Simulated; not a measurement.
# PdTe2La, PBEsol: a self-consistent calculation at fixed positions

Program: an electronic-structure code (development build), plane waves with its own PAW datasets. The cell is a known structure type with other elements put in, then strained and with its atoms displaced. It was generated, and needn't be a real material.

## Input

Lengths are in Å, energies in eV and positions fractional. Keys for the starting density, mixing and convergence are left out.

```yaml
crystal:
  lattice:
    - [2.212465, 3.771935, 0.010157]
    - [-2.191558, 3.759864, -0.001333]
    - [-2.178491, 1.258145, 7.653525]
  atoms:
    - { symbol: Pd, position: [0.488281, 0.99686, 0.501083] }
    - { symbol: Te, position: [0.255637, 0.480371, 0.786677] }
    - { symbol: Te, position: [0.743717, 0.524488, 0.217946] }
    - { symbol: La, position: [0.001192, 0.992795, 0.000332] }
kpoints:
  mp_grid: { grid: [5, 5, 3], shift: [0.0, 0.0, 0.5] }
magnetization:
  spin_polarized: false
scf:
  occupations: { method: fermi_dirac }
  lower_state_search: "off"
hamiltonian:
  pseudopotentials: { kind: paw }
  xc: pbesol
basis:
  ecutwfc: 420
```

## Result

- Free energy: -26872.2781 eV per cell, -6718.0695 eV per atom (its zero depends on the PAW datasets)
- Energy extrapolated to zero smearing: -26872.2002 eV per cell
- Valence electrons: 61
- k-points at the start of the run: 38
- Spin: not polarised

Electrons near each atom are the smooth valence density's integral over a sphere (radii in Å: Pd 1.40, Te 1.40, La 1.40). The spheres may overlap, only waves up to 11 Å⁻¹ are summed, and the values aren't ionic charges.

| Atom | Electrons |
|---|---|
| Pd 1 | 16.82 |
| Te 2 | 14.20 |
| Te 3 | 14.19 |
| La 4 | 8.34 |

Long-wave Fourier components of the smooth valence density, as its integral over the cell times exp(-iG·r), in electrons:

| h k l | d, Å | Re | Im |
|---|---|---|---|
| 0 0 1 | 7.658 | -1.38 | 0.00 |
| 0 0 2 | 3.829 | -1.14 | 0.39 |
| 1 0 0 | 3.763 | -8.80 | -1.04 |
| 0 1 1 | 3.740 | -9.72 | 0.12 |
| 1 1 0 | 3.715 | -10.2 | -1.01 |
| 1 0 -1 | 3.611 | -2.97 | 0.68 |
| 0 1 0 | 3.605 | -3.07 | 0.83 |
| 1 1 1 | 3.581 | -3.17 | 1.93 |
| 1 0 1 | 3.184 | 35.7 | 0.54 |
| 0 1 2 | 3.160 | 35.2 | -0.58 |
| 1 1 -1 | 3.146 | 34.9 | 1.41 |
| 0 1 -1 | 2.930 | -14.1 | -0.11 |
| 1 0 -2 | 2.925 | -14.7 | -1.23 |
| 1 1 2 | 2.916 | -13.6 | -0.53 |

This state isn't known to be the ground state.
